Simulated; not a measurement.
# Na5SeCoO2, PBE: a self-consistent calculation at fixed positions

Program: an electronic-structure code (development build), plane waves with its own PAW datasets. The cell is a known structure type with other elements put in, at an estimated volume. It was generated, and needn't be a real material.

## Input

Lengths are in Å, energies in eV and positions fractional. Keys for the starting density, mixing and convergence are left out.

```yaml
crystal:
  lattice:
    - [4.627074, 0.0, 0.0]
    - [0.0, 4.627074, 0.0]
    - [0.0, 0.0, 8.106966]
  atoms:
    - { symbol: Na, position: [0.0, 0.0, 0.5] }
    - { symbol: Se, position: [0.5, 0.5, 0.5] }
    - { symbol: Na, position: [0.0, 0.5, 0.2558] }
    - { symbol: Na, position: [0.5, 0.0, 0.2558] }
    - { symbol: Na, position: [0.0, 0.5, 0.7442] }
    - { symbol: Na, position: [0.5, 0.0, 0.7442] }
    - { symbol: Co, position: [0.0, 0.0, 0.0] }
    - { symbol: O, position: [0.0, 0.0, 0.2187] }
    - { symbol: O, position: [0.0, 0.0, 0.7813] }
kpoints:
  mp_grid: { grid: [4, 4, 3], shift: [0.0, 0.0, 0.5] }
magnetization:
  spin_polarized: false
scf:
  occupations: { method: fermi_dirac, width: 0.0263 }
  lower_state_search: "off"
hamiltonian:
  pseudopotentials: { kind: paw }
  xc: pbe
basis:
  ecutwfc: 420
```

## Result

- Free energy: -19165.9835 eV per cell, -2129.5537 eV per atom (its zero depends on the PAW datasets)
- Energy extrapolated to zero smearing: -19165.9518 eV per cell
- Valence electrons: 90
- k-points at the start of the run: 12
- Spin: not polarised

Electrons near each atom are the smooth valence density's integral over a sphere (radii in Å: Na 1.40, Se 1.40, Co 1.39, O 0.95). The spheres may overlap, only waves up to 11 Å⁻¹ are summed, and the values aren't ionic charges.

| Atom | Electrons |
|---|---|
| Na 1 | 8.38 |
| Se 2 | 15.04 |
| Na 3 | 8.36 |
| Na 4 | 8.36 |
| Na 5 | 8.36 |
| Na 6 | 8.36 |
| Co 7 | 17.29 |
| O 8 | 5.66 |
| O 9 | 5.66 |

Long-wave Fourier components of the smooth valence density, as its integral over the cell times exp(-iG·r), in electrons:

| h k l | d, Å | Re | Im |
|---|---|---|---|
| 0 0 1 | 8.107 | -6.34 | 0.00 |
| 0 1 0 | 4.627 | 19.8 | 0.00 |
| 1 0 0 | 4.627 | 19.8 | 0.00 |
| 0 0 2 | 4.053 | -4.59 | 0.00 |
| 0 1 1 | 4.019 | 21.8 | 0.00 |
| 0 1 -1 | 4.019 | 21.8 | 0.00 |
| 1 0 1 | 4.019 | 21.8 | 0.00 |
| 1 0 -1 | 4.019 | 21.8 | 0.00 |
| 1 1 0 | 3.272 | 13.4 | 0.00 |
| 1 -1 0 | 3.272 | 13.4 | 0.00 |
| 0 1 2 | 3.049 | -0.22 | 0.00 |
| 0 1 -2 | 3.049 | -0.22 | 0.00 |
| 1 0 2 | 3.049 | -0.22 | 0.00 |
| 1 0 -2 | 3.049 | -0.22 | 0.00 |

This state isn't known to be the ground state.
